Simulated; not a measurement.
# LaSn2Co2, RPBE: a self-consistent calculation at fixed positions

Program: an electronic-structure code (development build), plane waves with its own PAW datasets. The cell is a known structure type with other elements put in, then strained and with its atoms displaced. It was generated, and needn't be a real material.

## Input

Lengths are in Å, energies in eV and positions fractional. Keys for the starting density, mixing and convergence are left out.

```yaml
crystal:
  lattice:
    - [-0.070532, 4.347295, -0.00615]
    - [4.313556, -0.070532, -0.036215]
    - [2.166939, 2.146096, -5.443717]
  atoms:
    - { symbol: La, position: [0.976861, 0.995719, 0.034104] }
    - { symbol: Sn, position: [0.415209, 0.369402, 0.222588] }
    - { symbol: Sn, position: [0.567883, 0.600079, 0.790116] }
    - { symbol: Co, position: [0.702202, 0.253468, 0.490405] }
    - { symbol: Co, position: [0.290277, 0.740628, 0.484229] }
kpoints:
  mp_grid: { grid: [5, 5, 4], shift: [0.5, 0.0, 0.0] }
magnetization:
  spin_polarized: false
scf:
  occupations: { method: fermi_dirac }
  lower_state_search: "off"
hamiltonian:
  pseudopotentials: { kind: paw }
  xc: rpbe
basis:
  ecutwfc: 420
```

## Result

- Free energy: -28586.4268 eV per cell, -5717.2854 eV per atom (its zero depends on the PAW datasets)
- Energy extrapolated to zero smearing: -28586.3300 eV per cell
- Valence electrons: 73
- k-points at the start of the run: 51
- Spin: not polarised

Electrons near each atom are the smooth valence density's integral over a sphere (radii in Å: La 1.40, Sn 1.40, Co 1.39). The spheres may overlap, only waves up to 11 Å⁻¹ are summed, and the values aren't ionic charges.

| Atom | Electrons |
|---|---|
| La 1 | 8.28 |
| Sn 2 | 12.81 |
| Sn 3 | 12.64 |
| Co 4 | 16.56 |
| Co 5 | 16.53 |

Long-wave Fourier components of the smooth valence density, as its integral over the cell times exp(-iG·r), in electrons:

| h k l | d, Å | Re | Im |
|---|---|---|---|
| 0 0 1 | 5.422 | -18.2 | -4.32 |
| 1 0 1 | 4.038 | 0.40 | 0.17 |
| 0 1 1 | 4.030 | -8.63 | -1.88 |
| 1 0 0 | 4.029 | -19.8 | -0.26 |
| 0 1 0 | 3.983 | -10.1 | -1.31 |
| 1 -1 0 | 3.112 | -3.91 | -0.33 |
| 1 1 1 | 3.012 | -4.46 | -1.41 |
| 0 1 2 | 2.793 | 7.54 | -1.62 |
| 1 0 2 | 2.783 | 7.08 | -2.29 |
| 1 0 -1 | 2.775 | 14.2 | 1.16 |
| 0 1 -1 | 2.747 | 11.0 | 1.77 |
| 0 0 2 | 2.711 | 12.9 | 3.51 |
| 1 -1 -1 | 2.710 | 32.1 | -0.65 |
| 1 -1 1 | 2.688 | 25.3 | 1.68 |

This state isn't known to be the ground state.
